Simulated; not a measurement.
# Ca2O10RbTa3, revPBE: a self-consistent calculation at fixed positions

Program: an electronic-structure code (development build), plane waves with its own PAW datasets. The cell is strained, with displaced atoms. It was generated, and needn't be a real material.

## Input

Lengths are in Å, energies in eV and positions fractional. Keys for the starting density, mixing and convergence are left out.

```yaml
crystal:
  lattice:
    - [3.801038, -0.003935, -0.02859]
    - [-0.003935, 3.841341, 0.002353]
    - [-0.111504, 0.009179, 15.198064]
  atoms:
    - { symbol: Ca, position: [0.495494, 0.504892, 0.142959] }
    - { symbol: Ca, position: [0.508646, 0.49127, 0.850892] }
    - { symbol: O, position: [0.016438, 0.998309, 0.408932] }
    - { symbol: O, position: [0.011757, 0.015439, 0.593678] }
    - { symbol: O, position: [8.7e-05, 0.512994, 0.266641] }
    - { symbol: O, position: [0.48458, 0.977633, 0.272151] }
    - { symbol: O, position: [0.00894, 0.514689, 0.737953] }
    - { symbol: O, position: [0.497632, 0.002068, 0.735293] }
    - { symbol: O, position: [0.001706, 0.526557, 0.999761] }
    - { symbol: O, position: [0.499808, 0.009605, 0.994059] }
    - { symbol: O, position: [0.022541, 0.997275, 0.128044] }
    - { symbol: O, position: [0.991734, 0.003026, 0.875299] }
    - { symbol: Rb, position: [0.489896, 0.499849, 0.494069] }
    - { symbol: Ta, position: [0.988611, 0.00016, 0.00104] }
    - { symbol: Ta, position: [0.994203, 0.007176, 0.281531] }
    - { symbol: Ta, position: [0.017654, 0.01416, 0.71338] }
kpoints:
  mp_grid: { grid: [5, 5, 2], shift: [0.0, 0.0, 0.5] }
magnetization:
  spin_polarized: false
scf:
  occupations: { method: fermi_dirac }
  lower_state_search: "off"
hamiltonian:
  pseudopotentials: { kind: paw }
  xc: revpbe
basis:
  ecutwfc: 420
```

## Result

- Free energy: -42441.3669 eV per cell, -2652.5854 eV per atom (its zero depends on the PAW datasets)
- Energy extrapolated to zero smearing: -42441.3648 eV per cell
- Valence electrons: 128
- k-points at the start of the run: 25
- Spin: not polarised

Electrons near each atom are the smooth valence density's integral over a sphere (radii in Å: Ca 1.40, O 0.95, Rb 1.40, Ta 1.40). The spheres may overlap, only waves up to 11 Å⁻¹ are summed, and the values aren't ionic charges.

| Atom | Electrons |
|---|---|
| Ca 1 | 8.35 |
| Ca 2 | 8.37 |
| O 3 | 5.61 |
| O 4 | 5.69 |
| O 5 | 5.86 |
| O 6 | 5.88 |
| O 7 | 5.85 |
| O 8 | 5.89 |
| O 9 | 5.91 |
| O 10 | 5.91 |
| O 11 | 5.77 |
| O 12 | 5.76 |
| Rb 13 | 7.47 |
| Ta 14 | 12.70 |
| Ta 15 | 12.20 |
| Ta 16 | 12.31 |

Long-wave Fourier components of the smooth valence density, as its integral over the cell times exp(-iG·r), in electrons:

| h k l | d, Å | Re | Im |
|---|---|---|---|
| 0 0 1 | 15.197 | 18.0 | 0.01 |
| 0 0 2 | 7.598 | -12.8 | 0.92 |
| 0 0 3 | 5.066 | 12.1 | -0.75 |
| 0 1 0 | 3.841 | 26.3 | 0.38 |
| 1 0 0 | 3.801 | 26.0 | -2.50 |
| 0 0 4 | 3.799 | 24.0 | 0.42 |
| 0 1 1 | 3.725 | 2.34 | 1.03 |
| 0 1 -1 | 3.723 | -1.58 | 0.72 |
| 1 0 -1 | 3.700 | 0.99 | 1.92 |
| 1 0 1 | 3.674 | 0.54 | 1.32 |
| 0 1 2 | 3.430 | -3.84 | -0.39 |
| 0 1 -2 | 3.426 | -3.54 | 0.14 |
| 1 0 -2 | 3.420 | -2.28 | 2.37 |
| 1 0 2 | 3.379 | -5.58 | -0.17 |

This state isn't known to be the ground state.
